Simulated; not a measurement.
# TmY, r2SCAN +U: a self-consistent calculation at fixed positions

Program: an electronic-structure code (development build), plane waves with its own PAW datasets. The cell is a known structure type with other elements put in, then strained and with its atoms displaced. It was generated, and needn't be a real material.

## Input

Lengths are in Å, energies in eV and positions fractional. Keys for the starting density, mixing and convergence are left out.

```yaml
crystal:
  lattice:
    - [4.093312, 0.017121, -0.006404]
    - [0.017121, 4.097393, 0.003481]
    - [-0.006404, 0.003481, 4.079073]
  symmetry: { detect: false, time_reversal: true }
  atoms:
    - { symbol: Tm, position: [0.027345, 0.00966, 0.019736] }
    - { symbol: "Y", position: [0.534133, 0.530245, 0.503142] }
kpoints:
  mp_grid: { grid: [5, 5, 5], shift: [0.0, 0.5, 0.0] }
magnetization:
  spin_polarized: false
scf:
  occupations: { method: fermi_dirac, width: 0.1051 }
hamiltonian:
  pseudopotentials: { kind: paw }
  xc: r2scan
  hubbard:
    projectors: all-electron-ortho-atomic
    sites: [{ species: Tm, l: f, u_eff: 2.44 }]
basis:
  ecutwfc: 500
```

## Result

- Free energy: -16780.6721 eV per cell, -8390.3361 eV per atom (its zero depends on the PAW datasets)
- Energy extrapolated to zero smearing: -16780.5609 eV per cell
- Valence electrons: 34
- k-points at the start of the run: 63
- Spin: not polarised

Electrons near each atom are the smooth valence density's integral over a sphere (radii in Å: Tm 1.40, Y 1.40). The spheres may overlap, only waves up to 11 Å⁻¹ are summed, and the values aren't ionic charges.

| Atom | Electrons |
|---|---|
| Tm 1 | 20.82 |
| Y 2 | 8.77 |

Eigenvalues of the Hubbard occupation matrices (for one spin):

- Tm 1 4f: 0.40 0.99 0.99 0.99 1.00 1.00 1.00

Long-wave Fourier components of the smooth valence density, as its integral over the cell times exp(-iG·r), in electrons:

| h k l | d, Å | Re | Im |
|---|---|---|---|
| 0 1 0 | 4.097 | 11.4 | 0.21 |
| 1 0 0 | 4.093 | 11.1 | -1.63 |
| 0 0 1 | 4.079 | 11.1 | -2.12 |
| 1 1 0 | 2.908 | 19.6 | -5.51 |
| 1 0 -1 | 2.894 | 20.2 | -1.69 |
| 0 1 1 | 2.893 | 20.0 | -3.86 |
| 0 1 -1 | 2.888 | 20.2 | 0.15 |
| 1 0 1 | 2.885 | 19.5 | -5.63 |
| 1 -1 0 | 2.884 | 20.2 | -1.83 |
| 1 1 -1 | 2.369 | 9.93 | -0.04 |
| 1 1 1 | 2.367 | 9.21 | -3.16 |
| 1 -1 -1 | 2.358 | 9.71 | 0.19 |
| 1 -1 1 | 2.351 | 9.33 | -2.97 |
| 0 2 0 | 2.049 | 14.9 | -2.63 |

This state isn't known to be the ground state.
